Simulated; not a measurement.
# Ba2YNi3O7, a composed functional: a self-consistent calculation at fixed positions

Program: an electronic-structure code (development build), plane waves with its own PAW datasets. The cell is a known structure type with other elements put in, at an estimated volume. It was generated, and needn't be a real material.

## Input

Lengths are in Å, energies in eV and positions fractional. Keys for the starting density, mixing and convergence are left out.

```yaml
crystal:
  lattice:
    - [3.77347202, 0.0, 0.0]
    - [0.0, 3.83778176, 0.0]
    - [0.0, 0.0, 11.53458561]
  atoms:
    - { symbol: Ba, position: [0.5, 0.5, 0.1839] }
    - { symbol: Ba, position: [0.5, 0.5, 0.8161] }
    - { symbol: "Y", position: [0.5, 0.5, 0.5] }
    - { symbol: Ni, position: [0.0, 0.0, 0.0] }
    - { symbol: Ni, position: [0.0, 0.0, 0.3547] }
    - { symbol: Ni, position: [0.0, 0.0, 0.6453] }
    - { symbol: O, position: [0.0, 0.0, 0.1581] }
    - { symbol: O, position: [0.0, 0.0, 0.8419] }
    - { symbol: O, position: [0.5, 0.0, 0.3779] }
    - { symbol: O, position: [0.5, 0.0, 0.6221] }
    - { symbol: O, position: [0.0, 0.5, 0.3776] }
    - { symbol: O, position: [0.0, 0.5, 0.6224] }
    - { symbol: O, position: [0.0, 0.5, 0.0] }
kpoints:
  mp_grid: { grid: [5, 5, 2], shift: [0.0, 0.0, 0.0] }
magnetization:
  spin_polarized: false
scf:
  occupations: { method: fermi_dirac }
  lower_state_search: "off"
hamiltonian:
  pseudopotentials: { kind: paw }
  xc: { exchange: rpbe, correlation: pbe }
basis:
  ecutwfc: 420
```

## Result

- Free energy: -37298.7672 eV per cell, -2869.1359 eV per atom (its zero depends on the PAW datasets)
- Energy extrapolated to zero smearing: -37298.5956 eV per cell
- Valence electrons: 127
- k-points at the start of the run: 18
- Spin: not polarised

Electrons near each atom are the smooth valence density's integral over a sphere (radii in Å: Ba 1.40, Y 1.40, Ni 1.38, O 0.95). The spheres may overlap, only waves up to 11 Å⁻¹ are summed, and the values aren't ionic charges.

| Atom | Electrons |
|---|---|
| Ba 1 | 7.42 |
| Ba 2 | 7.42 |
| Y 3 | 9.05 |
| Ni 4 | 18.45 |
| Ni 5 | 18.18 |
| Ni 6 | 18.18 |
| O 7 | 5.66 |
| O 8 | 5.66 |
| O 9 | 5.72 |
| O 10 | 5.72 |
| O 11 | 5.72 |
| O 12 | 5.72 |
| O 13 | 5.63 |

Long-wave Fourier components of the smooth valence density, as its integral over the cell times exp(-iG·r), in electrons:

| h k l | d, Å | Re | Im |
|---|---|---|---|
| 0 0 1 | 11.535 | -11.4 | 0.00 |
| 0 0 2 | 5.767 | 8.82 | 0.00 |
| 0 0 3 | 3.845 | 34.5 | 0.00 |
| 0 1 0 | 3.838 | 32.9 | 0.00 |
| 1 0 0 | 3.773 | 43.1 | 0.00 |
| 0 1 1 | 3.642 | -0.22 | 0.00 |
| 0 1 -1 | 3.642 | -0.22 | 0.00 |
| 1 0 1 | 3.586 | 9.79 | 0.00 |
| 1 0 -1 | 3.586 | 9.79 | 0.00 |
| 0 1 2 | 3.195 | -2.01 | 0.00 |
| 0 1 -2 | 3.195 | -2.01 | 0.00 |
| 1 0 2 | 3.158 | 7.17 | 0.00 |
| 1 0 -2 | 3.158 | 7.17 | 0.00 |
| 0 0 4 | 2.884 | -24.4 | 0.00 |

This state isn't known to be the ground state.
